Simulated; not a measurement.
# Cu2Na2Te2, PBE: a self-consistent calculation at fixed positions

Program: an electronic-structure code (development build), plane waves with its own PAW datasets. The cell matches entry 7221371 of the Crystallography Open Database, at 1.032 times its volume per atom.

## Input

Lengths are in Å, energies in eV and positions fractional. Keys for the starting density, mixing and convergence are left out.

```yaml
crystal:
  lattice:
    - [4.426185, 0.0, 0.0]
    - [0.0, 4.426185, 0.0]
    - [0.0, 0.0, 7.184972]
  atoms:
    - { symbol: Cu, position: [0.75, 0.25, 0.5] }
    - { symbol: Cu, position: [0.25, 0.75, 0.5] }
    - { symbol: Na, position: [0.25, 0.25, 0.166] }
    - { symbol: Na, position: [0.75, 0.75, 0.834] }
    - { symbol: Te, position: [0.25, 0.25, 0.723] }
    - { symbol: Te, position: [0.75, 0.75, 0.277] }
kpoints:
  mp_grid: { grid: [4, 4, 3], shift: [0.0, 0.0, 0.5] }
magnetization:
  spin_polarized: false
scf:
  occupations: { method: fermi_dirac }
  lower_state_search: "off"
hamiltonian:
  pseudopotentials: { kind: paw }
  xc: pbe
basis:
  ecutwfc: 420
```

## Result

- Free energy: -30185.8661 eV per cell, -5030.9777 eV per atom (its zero depends on the PAW datasets)
- Energy extrapolated to zero smearing: -30185.8655 eV per cell
- Valence electrons: 88
- k-points at the start of the run: 12
- Spin: not polarised

Electrons near each atom are the smooth valence density's integral over a sphere (radii in Å: Cu 1.40, Na 1.40, Te 1.40). The spheres may overlap, only waves up to 11 Å⁻¹ are summed, and the values aren't ionic charges.

| Atom | Electrons |
|---|---|
| Cu 1 | 18.41 |
| Cu 2 | 18.41 |
| Na 3 | 8.27 |
| Na 4 | 8.27 |
| Te 5 | 14.17 |
| Te 6 | 14.17 |

Long-wave Fourier components of the smooth valence density, as its integral over the cell times exp(-iG·r), in electrons:

| h k l | d, Å | Re | Im |
|---|---|---|---|
| 0 0 1 | 7.185 | -32.6 | 0.00 |
| 0 1 1 | 3.768 | 9.63 | 0.00 |
| 0 1 -1 | 3.768 | -9.63 | 0.00 |
| 1 0 1 | 3.768 | 9.63 | 0.00 |
| 1 0 -1 | 3.768 | -9.63 | 0.00 |
| 0 0 2 | 3.592 | 3.75 | 0.00 |
| 1 1 0 | 3.130 | -3.29 | 0.00 |
| 1 -1 0 | 3.130 | 3.29 | 0.00 |
| 1 1 1 | 2.869 | -32.1 | 0.00 |
| 1 1 -1 | 2.869 | -32.1 | 0.00 |
| 1 -1 1 | 2.869 | 32.1 | 0.00 |
| 1 -1 -1 | 2.869 | 32.1 | 0.00 |
| 0 1 2 | 2.789 | -16.9 | 0.00 |
| 0 1 -2 | 2.789 | 16.9 | 0.00 |

This state isn't known to be the ground state.
